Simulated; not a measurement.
# Se4Pd2O10, PBE: a self-consistent calculation at fixed positions

Program: an electronic-structure code (development build), plane waves with its own PAW datasets. The cell is disordered. It was generated, and needn't be a real material.

## Input

Lengths are in Å, energies in eV and positions fractional. Keys for the starting density, mixing and convergence are left out.

```yaml
crystal:
  lattice:
    - [5.687984, 0.299734, 0.854351]
    - [-0.996583, 5.574909, 1.140971]
    - [-0.909635, -1.10843, 7.170039]
  atoms:
    - { symbol: Se, position: [0.63822, 0.203232, 0.282659] }
    - { symbol: Se, position: [0.032761, 0.304172, 0.878827] }
    - { symbol: Se, position: [0.282642, 0.852397, 0.168901] }
    - { symbol: Se, position: [0.695764, 0.912061, 0.937078] }
    - { symbol: Pd, position: [0.049693, 0.480701, 0.442359] }
    - { symbol: Pd, position: [0.539723, 0.406695, 0.901988] }
    - { symbol: O, position: [0.002338, 0.976208, 0.679107] }
    - { symbol: O, position: [0.761232, 0.798561, 0.267336] }
    - { symbol: O, position: [0.287943, 0.920453, 0.51525] }
    - { symbol: O, position: [0.928478, 0.608565, 0.081082] }
    - { symbol: O, position: [0.49203, 0.536783, 0.521635] }
    - { symbol: O, position: [0.010994, 0.040603, 0.366571] }
    - { symbol: O, position: [0.775296, 0.68565, 0.655544] }
    - { symbol: O, position: [0.241908, 0.277784, 0.174473] }
    - { symbol: O, position: [0.313202, 0.012896, 0.819133] }
    - { symbol: O, position: [0.222701, 0.67821, 0.739006] }
kpoints:
  mp_grid: { grid: [3, 3, 3], shift: [0.5, 0.0, 0.5] }
magnetization:
  spin_polarized: false
scf:
  occupations: { method: gaussian, width: 0.0791 }
  lower_state_search: "off"
hamiltonian:
  pseudopotentials: { kind: paw }
  xc: pbe
basis:
  ecutwfc: 420
```

## Result

- Free energy: -41451.7226 eV per cell, -2590.7327 eV per atom (its zero depends on the PAW datasets)
- Energy extrapolated to zero smearing: -41451.6960 eV per cell
- Valence electrons: 160
- k-points at the start of the run: 14
- Spin: not polarised

Electrons near each atom are the smooth valence density's integral over a sphere (radii in Å: Se 1.40, Pd 1.40, O 0.95). The spheres may overlap, only waves up to 11 Å⁻¹ are summed, and the values aren't ionic charges.

| Atom | Electrons |
|---|---|
| Se 1 | 14.39 |
| Se 2 | 14.44 |
| Se 3 | 14.36 |
| Se 4 | 14.45 |
| Pd 5 | 16.67 |
| Pd 6 | 16.78 |
| O 7 | 5.19 |
| O 8 | 5.21 |
| O 9 | 5.15 |
| O 10 | 5.27 |
| O 11 | 5.16 |
| O 12 | 5.20 |
| O 13 | 5.19 |
| O 14 | 5.27 |
| O 15 | 5.24 |
| O 16 | 5.19 |

Long-wave Fourier components of the smooth valence density, as its integral over the cell times exp(-iG·r), in electrons:

| h k l | d, Å | Re | Im |
|---|---|---|---|
| 0 0 1 | 7.293 | 14.5 | -3.45 |
| 0 1 0 | 5.739 | -1.52 | -2.47 |
| 1 0 0 | 5.734 | 6.21 | -2.34 |
| 0 1 1 | 4.673 | 6.53 | -14.9 |
| 1 0 1 | 4.555 | -16.1 | 9.80 |
| 1 0 -1 | 4.462 | -14.4 | 6.80 |
| 0 1 -1 | 4.363 | 9.48 | 2.23 |
| 1 -1 0 | 4.257 | -8.53 | -0.65 |
| 1 1 0 | 3.882 | -3.49 | -0.26 |
| 1 -1 -1 | 3.737 | 15.0 | -17.7 |
| 0 0 2 | 3.647 | -2.61 | 26.5 |
| 1 -1 1 | 3.619 | -0.47 | 22.4 |
| 1 1 1 | 3.518 | 4.41 | 1.57 |
| 1 1 -1 | 3.342 | -11.4 | -1.03 |

This state isn't known to be the ground state.
